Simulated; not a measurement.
# Cd2Cl4, r2SCAN: a self-consistent calculation at fixed positions

Program: an electronic-structure code (development build), plane waves with its own PAW datasets. The cell is a slab in vacuum. It was generated, and needn't be a real material.

## Input

Lengths are in Å, energies in eV and positions fractional. Keys for the starting density, mixing and convergence are left out.

```yaml
crystal:
  lattice:
    - [3.910537, 0.0, 0.0]
    - [1.94564, -5.960973, 0.0]
    - [0.0, 0.0, 14.26851]
  atoms:
    - { symbol: Cd, position: [0.234353, 0.059356, 0.119222] }
    - { symbol: Cd, position: [0.691786, 0.156067, 0.338501] }
    - { symbol: Cl, position: [0.885302, 0.784752, 0.056284] }
    - { symbol: Cl, position: [0.307426, 0.880749, 0.295851] }
    - { symbol: Cl, position: [0.577639, 0.322336, 0.177422] }
    - { symbol: Cl, position: [0.0104, 0.430527, 0.406033] }
kpoints:
  mp_grid: { grid: [5, 3, 1], shift: [0.0, 0.5, 0.0] }
magnetization:
  spin_polarized: false
scf:
  occupations: { method: fermi_dirac }
  lower_state_search: "off"
hamiltonian:
  pseudopotentials: { kind: paw }
  xc: r2scan
basis:
  ecutwfc: 500
```

## Result

- Free energy: -20877.4394 eV per cell, -3479.5732 eV per atom (its zero depends on the PAW datasets)
- Energy extrapolated to zero smearing: -20877.4394 eV per cell
- Valence electrons: 68
- k-points at the start of the run: 8
- Spin: not polarised

Electrons near each atom are the smooth valence density's integral over a sphere (radii in Å: Cd 1.40, Cl 1.28). The spheres may overlap, only waves up to 11 Å⁻¹ are summed, and the values aren't ionic charges.

| Atom | Electrons |
|---|---|
| Cd 1 | 18.47 |
| Cd 2 | 18.54 |
| Cl 3 | 6.15 |
| Cl 4 | 6.21 |
| Cl 5 | 6.23 |
| Cl 6 | 6.16 |

Long-wave Fourier components of the smooth valence density, as its integral over the cell times exp(-iG·r), in electrons:

| h k l | d, Å | Re | Im |
|---|---|---|---|
| 0 0 1 | 14.268 | 5.73 | -48.6 |
| 0 0 2 | 7.134 | -8.70 | -1.62 |
| 0 1 0 | 5.961 | 23.7 | -18.9 |
| 0 1 1 | 5.500 | -6.74 | -11.3 |
| 0 1 -1 | 5.500 | 26.8 | 25.5 |
| 0 0 3 | 4.756 | 8.63 | -19.9 |
| 0 1 2 | 4.574 | 0.27 | 0.26 |
| 0 1 -2 | 4.574 | -11.8 | 17.0 |
| 0 1 3 | 3.718 | -1.06 | -7.84 |
| 0 1 -3 | 3.718 | 8.35 | 5.85 |
| 1 0 0 | 3.717 | -1.50 | -0.32 |
| 1 1 0 | 3.714 | 3.53 | -1.38 |
| 1 0 1 | 3.597 | 2.51 | -8.20 |
| 1 0 -1 | 3.597 | 1.55 | -17.8 |

This state isn't known to be the ground state.
